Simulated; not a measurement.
# Cu2S2, r2SCAN +U: a self-consistent calculation at fixed positions

Program: an electronic-structure code (development build), plane waves with its own PAW datasets. The cell is a known structure type with other elements put in, at an estimated volume. It was generated, and needn't be a real material.

## Input

Lengths are in Å, energies in eV and positions fractional. Keys for the starting density, mixing and convergence are left out.

```yaml
crystal:
  lattice:
    - [2.47078407, 2.47078407, 0.0]
    - [-2.47078407, 2.47078407, 0.0]
    - [0.0, 0.0, 4.94156814]
  atoms:
    - { symbol: Cu, position: [0.0, 0.0, 0.0], spin: 1.0 }
    - { symbol: Cu, position: [0.5, 0.5, 0.5], spin: 1.0 }
    - { symbol: S, position: [0.0, 0.0, 0.5] }
    - { symbol: S, position: [0.5, 0.5, 0.0] }
kpoints:
  mp_grid: { grid: [5, 5, 4], shift: [0.5, 0.5, 0.5] }
magnetization:
  spin_polarized: true
scf:
  occupations: { method: fermi_dirac }
hamiltonian:
  pseudopotentials: { kind: paw }
  xc: r2scan
  hubbard:
    projectors: all-electron-ortho-atomic
    sites: [{ species: Cu, l: d, u_eff: 6.9 }]
basis:
  ecutwfc: 500
```

## Result

- Free energy: -15072.7304 eV per cell, -3768.1826 eV per atom (its zero depends on the PAW datasets)
- Energy extrapolated to zero smearing: -15072.6804 eV per cell
- Valence electrons: 50
- k-points at the start of the run: 12
- Spin: collinear, with every site's spin moment under 0.01 μB

Electrons near each atom are the smooth valence density's integral over a sphere (radii in Å: Cu 1.40, S 1.32). The spheres may overlap, only waves up to 11 Å⁻¹ are summed, and the values aren't ionic charges.

| Atom | Electrons |
|---|---|
| Cu 1 | 18.47 |
| Cu 2 | 18.47 |
| S 3 | 5.36 |
| S 4 | 5.36 |

Long-wave Fourier components of the smooth valence density, as its integral over the cell times exp(-iG·r), in electrons:

| h k l | d, Å | Re | Im |
|---|---|---|---|
| 0 1 1 | 2.853 | 23.8 | 0.00 |
| 0 1 -1 | 2.853 | 23.8 | 0.00 |
| 1 0 1 | 2.853 | 23.8 | 0.00 |
| 1 0 -1 | 2.853 | 23.8 | 0.00 |
| 0 0 2 | 2.471 | 29.8 | 0.00 |
| 1 1 0 | 2.471 | 29.8 | 0.00 |
| 1 -1 0 | 2.471 | 29.8 | 0.00 |
| 0 2 0 | 1.747 | 21.1 | 0.00 |
| 1 1 2 | 1.747 | 21.1 | 0.00 |
| 1 1 -2 | 1.747 | 21.1 | 0.00 |
| 1 -1 2 | 1.747 | 21.1 | 0.00 |
| 1 -1 -2 | 1.747 | 21.1 | 0.00 |
| 2 0 0 | 1.747 | 21.1 | 0.00 |
| 0 1 3 | 1.490 | 17.3 | 0.00 |

This state isn't known to be the ground state.
